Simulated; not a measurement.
# Sc2Au2Si2CdHgO2, r2SCAN: a self-consistent calculation at fixed positions

Program: an electronic-structure code (development build), plane waves with its own PAW datasets. The cell is a stack of two films. It was generated, and needn't be a real material.

## Input

Lengths are in Å, energies in eV and positions fractional. Keys for the starting density, mixing and convergence are left out.

```yaml
crystal:
  lattice:
    - [3.901502, -0.031878, 0.100394]
    - [1.824008, 7.569382, -0.059512]
    - [0.17653, -0.101645, 6.635184]
  atoms:
    - { symbol: Sc, position: [0.575679, 0.081282, 0.423165] }
    - { symbol: Au, position: [0.882209, 0.375167, 0.439143] }
    - { symbol: Au, position: [0.74344, 0.701267, 0.183949] }
    - { symbol: Sc, position: [0.326081, 0.473432, 0.114372] }
    - { symbol: Si, position: [0.982563, 0.161406, 0.114003] }
    - { symbol: Si, position: [0.124074, 0.879371, 0.361004] }
    - { symbol: Cd, position: [0.753353, 0.843416, 0.742555] }
    - { symbol: Hg, position: [0.273192, 0.347527, 0.735803] }
    - { symbol: O, position: [0.345205, 0.755541, 0.908533] }
    - { symbol: O, position: [0.583736, 0.172512, 0.865443] }
kpoints:
  mp_grid: { grid: [5, 3, 3], shift: [0.5, 0.0, 0.5] }
magnetization:
  spin_polarized: false
scf:
  occupations: { method: fermi_dirac }
  lower_state_search: "off"
hamiltonian:
  pseudopotentials: { kind: paw }
  xc: r2scan
basis:
  ecutwfc: 500
```

## Result

- Free energy: -55114.6816 eV per cell, -5511.4682 eV per atom (its zero depends on the PAW datasets)
- Energy extrapolated to zero smearing: -55114.5911 eV per cell
- Valence electrons: 120
- k-points at the start of the run: 23
- Spin: not polarised

Electrons near each atom are the smooth valence density's integral over a sphere (radii in Å: Sc 1.40, Au 1.40, Si 1.40, Cd 1.40, Hg 1.40, O 0.95). The spheres may overlap, only waves up to 11 Å⁻¹ are summed, and the values aren't ionic charges.

| Atom | Electrons |
|---|---|
| Sc 1 | 9.72 |
| Au 2 | 17.96 |
| Au 3 | 17.95 |
| Sc 4 | 9.49 |
| Si 5 | 3.00 |
| Si 6 | 3.38 |
| Cd 7 | 18.64 |
| Hg 8 | 19.06 |
| O 9 | 5.50 |
| O 10 | 5.65 |

Long-wave Fourier components of the smooth valence density, as its integral over the cell times exp(-iG·r), in electrons:

| h k l | d, Å | Re | Im |
|---|---|---|---|
| 0 1 0 | 7.582 | -12.0 | -1.45 |
| 0 0 1 | 6.626 | -3.86 | 6.29 |
| 0 1 -1 | 5.062 | -9.19 | 8.18 |
| 0 1 1 | 4.919 | 4.04 | 28.4 |
| 1 0 0 | 3.796 | -6.12 | 18.3 |
| 0 2 0 | 3.791 | -19.7 | 26.3 |
| 1 1 0 | 3.752 | -31.5 | 14.0 |
| 1 0 1 | 3.379 | 0.81 | -16.9 |
| 0 2 -1 | 3.332 | 17.9 | -3.25 |
| 1 1 1 | 3.327 | -16.9 | -0.60 |
| 0 0 2 | 3.313 | -21.0 | 3.69 |
| 0 2 1 | 3.250 | -33.7 | -24.2 |
| 1 0 -1 | 3.215 | -21.1 | -4.77 |
| 1 1 -1 | 3.207 | 26.3 | 17.4 |

This state isn't known to be the ground state.
